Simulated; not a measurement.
# Ag2Cd4Ga2S8, a composed functional: a self-consistent calculation at fixed positions

Program: an electronic-structure code (development build), plane waves with its own PAW datasets. The cell is strained, with displaced atoms. It was generated, and needn't be a real material.

## Input

Lengths are in Å, energies in eV and positions fractional. Keys for the starting density, mixing and convergence are left out.

```yaml
crystal:
  lattice:
    - [7.970314, -0.01204, 0.057481]
    - [-0.010265, 7.075016, -0.099583]
    - [0.046619, -0.094732, 6.579734]
  atoms:
    - { symbol: Ag, position: [0.983452, 0.346821, 0.521319] }
    - { symbol: Ag, position: [0.506469, 0.666305, 0.000975] }
    - { symbol: Cd, position: [0.247806, 0.826678, 0.51398] }
    - { symbol: Cd, position: [0.242547, 0.170392, 0.018203] }
    - { symbol: Cd, position: [0.751877, 0.813836, 0.504113] }
    - { symbol: Cd, position: [0.757701, 0.178661, 0.001865] }
    - { symbol: Ga, position: [0.502599, 0.326067, 0.519939] }
    - { symbol: Ga, position: [0.000811, 0.683271, 0.014912] }
    - { symbol: S, position: [0.279122, 0.165197, 0.399958] }
    - { symbol: S, position: [0.224696, 0.823737, 0.893338] }
    - { symbol: S, position: [0.739583, 0.150766, 0.408198] }
    - { symbol: S, position: [0.750156, 0.832327, 0.896305] }
    - { symbol: S, position: [0.997884, 0.67801, 0.362309] }
    - { symbol: S, position: [0.499339, 0.315425, 0.872767] }
    - { symbol: S, position: [0.51668, 0.642542, 0.396602] }
    - { symbol: S, position: [0.998496, 0.35287, 0.899199] }
kpoints:
  mp_grid: { grid: [3, 3, 3], shift: [0.5, 0.5, 0.0] }
magnetization:
  spin_polarized: false
scf:
  occupations: { method: fermi_dirac }
  lower_state_search: "off"
hamiltonian:
  pseudopotentials: { kind: paw }
  xc: { exchange: { b88: 0.68, rpbe: 0.32 }, correlation: pbe }
basis:
  ecutwfc: 420
```

## Result

- Free energy: -63125.8020 eV per cell, -3945.3626 eV per atom (its zero depends on the PAW datasets)
- Energy extrapolated to zero smearing: -63125.8019 eV per cell
- Valence electrons: 192
- k-points at the start of the run: 14
- Spin: not polarised

Electrons near each atom are the smooth valence density's integral over a sphere (radii in Å: Ag 1.40, Cd 1.40, Ga 1.40, S 1.32). The spheres may overlap, only waves up to 11 Å⁻¹ are summed, and the values aren't ionic charges.

| Atom | Electrons |
|---|---|
| Ag 1 | 18.05 |
| Ag 2 | 18.09 |
| Cd 3 | 18.76 |
| Cd 4 | 18.78 |
| Cd 5 | 18.96 |
| Cd 6 | 18.82 |
| Ga 7 | 12.16 |
| Ga 8 | 12.21 |
| S 9 | 5.39 |
| S 10 | 5.45 |
| S 11 | 5.38 |
| S 12 | 5.42 |
| S 13 | 5.50 |
| S 14 | 5.44 |
| S 15 | 5.41 |
| S 16 | 5.45 |

Long-wave Fourier components of the smooth valence density, as the integral over the cell of the density times exp(-iG·r), in electrons:

| h k l | d, Å | Re | Im |
|---|---|---|---|
| 1 0 0 | 7.970 | 1.70 | 3.56 |
| 0 1 0 | 7.073 | 3.14 | 1.84 |
| 0 0 1 | 6.577 | 0.07 | 2.52 |
| 1 -1 0 | 5.297 | -0.25 | 2.71 |
| 1 1 0 | 5.283 | 0.37 | -8.93 |
| 1 0 1 | 5.109 | -7.22 | -2.10 |
| 1 0 -1 | 5.038 | -5.71 | -1.27 |
| 0 1 -1 | 4.886 | 0.37 | -10.9 |
| 0 1 1 | 4.750 | 3.44 | -13.7 |
| 1 -1 1 | 4.189 | 5.44 | 0.39 |
| 1 1 -1 | 4.143 | 5.08 | -4.02 |
| 1 1 1 | 4.095 | 7.22 | 1.70 |
| 1 -1 -1 | 4.065 | 8.93 | 6.62 |
| 2 0 0 | 3.985 | -12.2 | 0.50 |

This state isn't known to be the ground state.
